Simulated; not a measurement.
# Se4Cm2, r2SCAN: a self-consistent calculation at fixed positions

Program: an electronic-structure code (development build), plane waves with its own PAW datasets. The cell is strained, with displaced atoms. It was generated, and needn't be a real material.

## Input

Lengths are in Å, energies in eV and positions fractional. Keys for the starting density, mixing and convergence are left out.

```yaml
crystal:
  lattice:
    - [3.868553, -0.088427, 0.020963]
    - [-0.088427, 4.175895, -0.023928]
    - [0.042831, -0.048889, 8.343543]
  atoms:
    - { symbol: Se, position: [0.014536, 0.016261, 0.996212] }
    - { symbol: Se, position: [0.502544, 0.503595, 0.991601] }
    - { symbol: Se, position: [0.490007, 0.992358, 0.624553] }
    - { symbol: Se, position: [0.020311, 0.505053, 0.370184] }
    - { symbol: Cm, position: [0.489902, 0.001029, 0.270614], spin: 7.0 }
    - { symbol: Cm, position: [0.991355, 0.49216, 0.734615], spin: 7.0 }
kpoints:
  mp_grid: { grid: [5, 4, 2], shift: [0.0, 0.0, 0.5] }
magnetization:
  spin_polarized: true
scf:
  occupations: { method: fermi_dirac }
hamiltonian:
  pseudopotentials: { kind: paw }
  xc: r2scan
basis:
  ecutwfc: 500
```

## Result

- Free energy: -54321.1770 eV per cell, -9053.5295 eV per atom (its zero depends on the PAW datasets)
- Energy extrapolated to zero smearing: -54321.1586 eV per cell
- Valence electrons: 100
- k-points at the start of the run: 20
- Spin: collinear
- Total spin moment of the cell: about 13.8 μB

Electrons near each atom are the smooth valence density's integral over a sphere (radii in Å: Se 1.40, Cm 1.40). The spheres may overlap, only waves up to 11 Å⁻¹ are summed, and the values aren't ionic charges. The spin moments are the program's own, from other spheres that don't overlap.

| Atom | Electrons | Spin moment, μB |
|---|---|---|
| Se 1 | 15.09 | -0.04 |
| Se 2 | 15.11 | -0.04 |
| Se 3 | 15.21 | -0.03 |
| Se 4 | 15.22 | -0.03 |
| Cm 5 | 15.33 | 6.71 |
| Cm 6 | 15.35 | 6.71 |

Long-wave Fourier components of the smooth valence density, as its integral over the cell times exp(-iG·r), in electrons:

| h k l | d, Å | Re | Im |
|---|---|---|---|
| 0 0 1 | 8.343 | 5.36 | 0.88 |
| 0 1 0 | 4.173 | -0.08 | -0.68 |
| 0 0 2 | 4.171 | 0.67 | 2.75 |
| 1 0 0 | 3.866 | -0.11 | -3.45 |
| 0 1 -1 | 3.749 | -1.11 | 3.95 |
| 0 1 1 | 3.715 | -0.35 | -7.06 |
| 1 0 1 | 3.521 | -1.20 | 5.09 |
| 1 0 -1 | 3.494 | 2.53 | -3.57 |
| 0 1 -2 | 2.967 | 0.72 | 17.8 |
| 0 1 2 | 2.934 | 0.98 | -18.4 |
| 1 -1 0 | 2.900 | -18.6 | 0.36 |
| 1 0 2 | 2.850 | 0.12 | 15.7 |
| 1 0 -2 | 2.821 | -1.77 | -16.9 |
| 0 0 3 | 2.781 | 41.4 | 2.84 |

This state isn't known to be the ground state. An open f shell has many self-consistent states, and a run often ends in a higher one.
